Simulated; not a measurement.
# BiS, PBE: a self-consistent calculation at fixed positions

Program: an electronic-structure code (development build), plane waves with its own PAW datasets. The system is an isolated atom, molecule or cluster in a periodic box.

## Input

Lengths are in Å, energies in eV and positions fractional. Keys for the starting density, mixing and convergence are left out.

```yaml
crystal:
  lattice:
    - [11.384703, 0.0, 0.0]
    - [0.0, 6.43875, 0.0]
    - [0.0, 0.0, 8.716593]
  atoms:
    - { symbol: Bi, position: [0.888502, 0.732525, 0.158447] }
    - { symbol: S, position: [0.71044, 0.827051, 0.338288] }
kpoints:
  mp_grid: { grid: [1, 1, 1], shift: [0.0, 0.0, 0.0] }
magnetization:
  spin_polarized: false
scf:
  occupations: { method: fermi_dirac }
  lower_state_search: "off"
hamiltonian:
  pseudopotentials: { kind: paw }
  xc: pbe
basis:
  ecutwfc: 420
```

## Result

- Free energy: -13296.0983 eV per cell, -6648.0491 eV per atom (its zero depends on the PAW datasets)
- Energy extrapolated to zero smearing: -13295.9865 eV per cell
- Valence electrons: 21
- k-points at the start of the run: 1
- Spin: not polarised

Electrons near each atom are the smooth valence density's integral over a sphere (radii in Å: Bi 1.40, S 1.32). The spheres may overlap, only waves up to 11 Å⁻¹ are summed, and the values aren't ionic charges.

| Atom | Electrons |
|---|---|
| Bi 1 | 12.64 |
| S 2 | 4.95 |

Long-wave Fourier components of the smooth valence density, as its integral over the cell times exp(-iG·r), in electrons:

| h k l | d, Å | Re | Im |
|---|---|---|---|
| 1 0 0 | 11.385 | 9.23 | 14.7 |
| 0 0 1 | 8.717 | 4.35 | -16.1 |
| 1 0 1 | 6.921 | 17.2 | -5.31 |
| 1 0 -1 | 6.921 | -5.38 | 8.93 |
| 0 1 0 | 6.439 | 1.01 | 17.1 |
| 2 0 0 | 5.692 | -2.31 | 9.61 |
| 1 1 0 | 5.604 | -13.4 | 9.42 |
| 1 -1 0 | 5.604 | 10.3 | -6.76 |
| 0 1 1 | 5.179 | 11.4 | 3.38 |
| 0 1 -1 | 5.179 | -15.0 | 4.91 |
| 2 0 1 | 4.766 | 10.5 | 8.70 |
| 2 0 -1 | 4.766 | -4.41 | 5.25 |
| 1 1 1 | 4.714 | 5.10 | 13.9 |
| 1 1 -1 | 4.714 | -9.50 | -6.71 |

This state isn't known to be the ground state.
